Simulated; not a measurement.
# Zn4P6Ca3Cu2, PBE +U: a self-consistent calculation at fixed positions

Program: an electronic-structure code (development build), plane waves with its own PAW datasets. The cell is a crystal's, with a point defect. It was generated, and needn't be a real material.

## Input

Lengths are in Å, energies in eV and positions fractional. Keys for the starting density, mixing and convergence are left out.

```yaml
crystal:
  lattice:
    - [2.06502, 3.522993, -0.049341]
    - [-1.925179, 3.442256, 0.011003]
    - [-0.32, -0.117376, 20.812732]
  atoms:
    - { symbol: Zn, position: [0.338531, 0.348301, 0.539242] }
    - { symbol: Zn, position: [0.660886, 0.650545, 0.041258] }
    - { symbol: Zn, position: [0.298594, 0.349821, 0.956475] }
    - { symbol: Zn, position: [0.676544, 0.653042, 0.459425] }
    - { symbol: P, position: [0.342375, 0.316748, 0.749594] }
    - { symbol: P, position: [0.665019, 0.655476, 0.249876] }
    - { symbol: Ca, position: [0.996728, 0.978514, 0.657168] }
    - { symbol: Ca, position: [0.995368, 0.984983, 0.155392] }
    - { symbol: Ca, position: [0.022373, 0.954823, 0.339261] }
    - { symbol: P, position: [0.323067, 0.337006, 0.07908] }
    - { symbol: P, position: [0.672325, 0.634532, 0.579611] }
    - { symbol: P, position: [0.324001, 0.324509, 0.422324] }
    - { symbol: P, position: [0.670056, 0.665653, 0.926322] }
    - { symbol: Cu, position: [0.330595, 0.342074, 0.248778], spin: 1.0 }
    - { symbol: Cu, position: [0.669255, 0.694243, 0.745808], spin: 1.0 }
kpoints:
  mp_grid: { grid: [5, 5, 1], shift: [0.0, 0.5, 0.5] }
magnetization:
  spin_polarized: true
scf:
  occupations: { method: fermi_dirac }
hamiltonian:
  pseudopotentials: { kind: paw }
  xc: pbe
  hubbard:
    sites: [{ species: Cu, l: d, u_eff: 3.31 }]
    projectors: all-electron-ortho-atomic
basis:
  ecutwfc: 420
```

## Result

- Free energy: -36517.8786 eV per cell, -2434.5252 eV per atom (its zero depends on the PAW datasets)
- Energy extrapolated to zero smearing: -36517.7830 eV per cell
- Valence electrons: 146
- k-points at the start of the run: 13
- Spin: collinear, with every site's spin moment under 0.01 μB

Electrons near each atom are the smooth valence density's integral over a sphere (radii in Å: Zn 1.40, P 1.39, Ca 1.40, Cu 1.40). The spheres may overlap, only waves up to 11 Å⁻¹ are summed, and the values aren't ionic charges.

| Atom | Electrons |
|---|---|
| Zn 1 | 11.41 |
| Zn 2 | 11.44 |
| Zn 3 | 11.39 |
| Zn 4 | 11.39 |
| P 5 | 4.57 |
| P 6 | 4.73 |
| Ca 7 | 8.57 |
| Ca 8 | 8.56 |
| Ca 9 | 8.55 |
| P 10 | 4.67 |
| P 11 | 4.69 |
| P 12 | 4.70 |
| P 13 | 4.46 |
| Cu 14 | 18.85 |
| Cu 15 | 18.74 |

Long-wave Fourier components of the smooth valence density, as its integral over the cell times exp(-iG·r), in electrons:

| h k l | d, Å | Re | Im |
|---|---|---|---|
| 0 0 1 | 20.805 | -5.51 | -8.28 |
| 0 0 2 | 10.402 | -6.98 | -9.90 |
| 0 0 3 | 6.935 | 9.29 | -1.07 |
| 0 0 4 | 5.201 | 41.4 | 8.07 |
| 0 0 5 | 4.161 | -5.44 | 6.75 |
| 1 0 0 | 3.521 | -19.6 | -1.18 |
| 1 0 -1 | 3.490 | 17.7 | 3.70 |
| 1 1 0 | 3.480 | -22.4 | 3.44 |
| 0 0 6 | 3.467 | -26.1 | 0.83 |
| 1 0 1 | 3.453 | -21.2 | -6.14 |
| 1 1 -1 | 3.438 | -21.5 | 6.86 |
| 1 1 1 | 3.427 | 13.4 | -9.70 |
| 0 1 0 | 3.401 | -23.4 | 4.27 |
| 0 1 1 | 3.368 | -21.0 | -2.82 |

This state isn't known to be the ground state.
